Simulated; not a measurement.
# Al2Nb2N8, a composed functional: a self-consistent calculation at fixed positions

Program: an electronic-structure code (development build), plane waves with its own PAW datasets. The cell is a known structure type with other elements put in, at an estimated volume. It was generated, and needn't be a real material.

## Input

Lengths are in Å, energies in eV and positions fractional. Keys for the starting density, mixing and convergence are left out.

```yaml
crystal:
  lattice:
    - [4.65840047, 2.93044192, 0.0]
    - [4.65840047, -2.93044192, 0.0]
    - [0.18640758, 0.0, -4.66134879]
  atoms:
    - { symbol: Al, position: [0.259, 0.259, 0.5142] }
    - { symbol: Al, position: [0.741, 0.741, 0.4858] }
    - { symbol: Nb, position: [0.7716, 0.2284, 0.0] }
    - { symbol: Nb, position: [0.2284, 0.7716, 0.0] }
    - { symbol: "N", position: [0.3953, 0.9055, 0.6988] }
    - { symbol: "N", position: [0.0945, 0.6047, 0.3012] }
    - { symbol: "N", position: [0.6047, 0.0945, 0.3012] }
    - { symbol: "N", position: [0.9055, 0.3953, 0.6988] }
    - { symbol: "N", position: [0.1141, 0.1141, 0.2209] }
    - { symbol: "N", position: [0.8859, 0.8859, 0.7791] }
    - { symbol: "N", position: [0.4023, 0.4023, 0.8025] }
    - { symbol: "N", position: [0.5977, 0.5977, 0.1975] }
kpoints:
  mp_grid: { grid: [4, 4, 4], shift: [0.5, 0.5, 0.0] }
magnetization:
  spin_polarized: false
scf:
  occupations: { method: fermi_dirac }
  lower_state_search: "off"
hamiltonian:
  pseudopotentials: { kind: paw }
  xc: { exchange: r2scan, correlation: pbe }
basis:
  ecutwfc: 500
```

## Result

- Free energy: -13281.2079 eV per cell, -1106.7673 eV per atom (its zero depends on the PAW datasets)
- Energy extrapolated to zero smearing: -13281.0546 eV per cell
- Valence electrons: 72
- k-points at the start of the run: 22
- Spin: not polarised

Electrons near each atom are the smooth valence density's integral over a sphere (radii in Å: Al 1.40, Nb 1.40, N 1.02). The spheres may overlap, only waves up to 11 Å⁻¹ are summed, and the values aren't ionic charges.

| Atom | Electrons |
|---|---|
| Al 1 | 3.61 |
| Al 2 | 3.61 |
| Nb 3 | 12.30 |
| Nb 4 | 12.30 |
| N 5 | 4.88 |
| N 6 | 4.88 |
| N 7 | 4.88 |
| N 8 | 4.88 |
| N 9 | 4.90 |
| N 10 | 4.90 |
| N 11 | 4.83 |
| N 12 | 4.83 |

Long-wave Fourier components of the smooth valence density, as its integral over the cell times exp(-iG·r), in electrons:

| h k l | d, Å | Re | Im |
|---|---|---|---|
| 0 1 0 | 4.960 | 2.26 | 0.00 |
| 1 0 0 | 4.960 | 2.26 | 0.00 |
| 0 0 1 | 4.661 | 15.0 | 0.00 |
| 1 1 0 | 4.655 | 14.7 | 0.00 |
| 0 1 1 | 3.433 | 0.86 | 0.00 |
| 1 0 1 | 3.433 | 0.86 | 0.00 |
| 1 1 1 | 3.362 | 18.5 | 0.00 |
| 0 1 -1 | 3.361 | 1.34 | 0.00 |
| 1 0 -1 | 3.361 | 1.34 | 0.00 |
| 1 1 -1 | 3.230 | 18.5 | 0.00 |
| 1 -1 0 | 2.930 | -11.6 | 0.00 |
| 1 2 0 | 2.742 | -0.41 | 0.00 |
| 2 1 0 | 2.742 | -0.41 | 0.00 |
| 1 -1 1 | 2.481 | -4.10 | 0.00 |

This state isn't known to be the ground state.
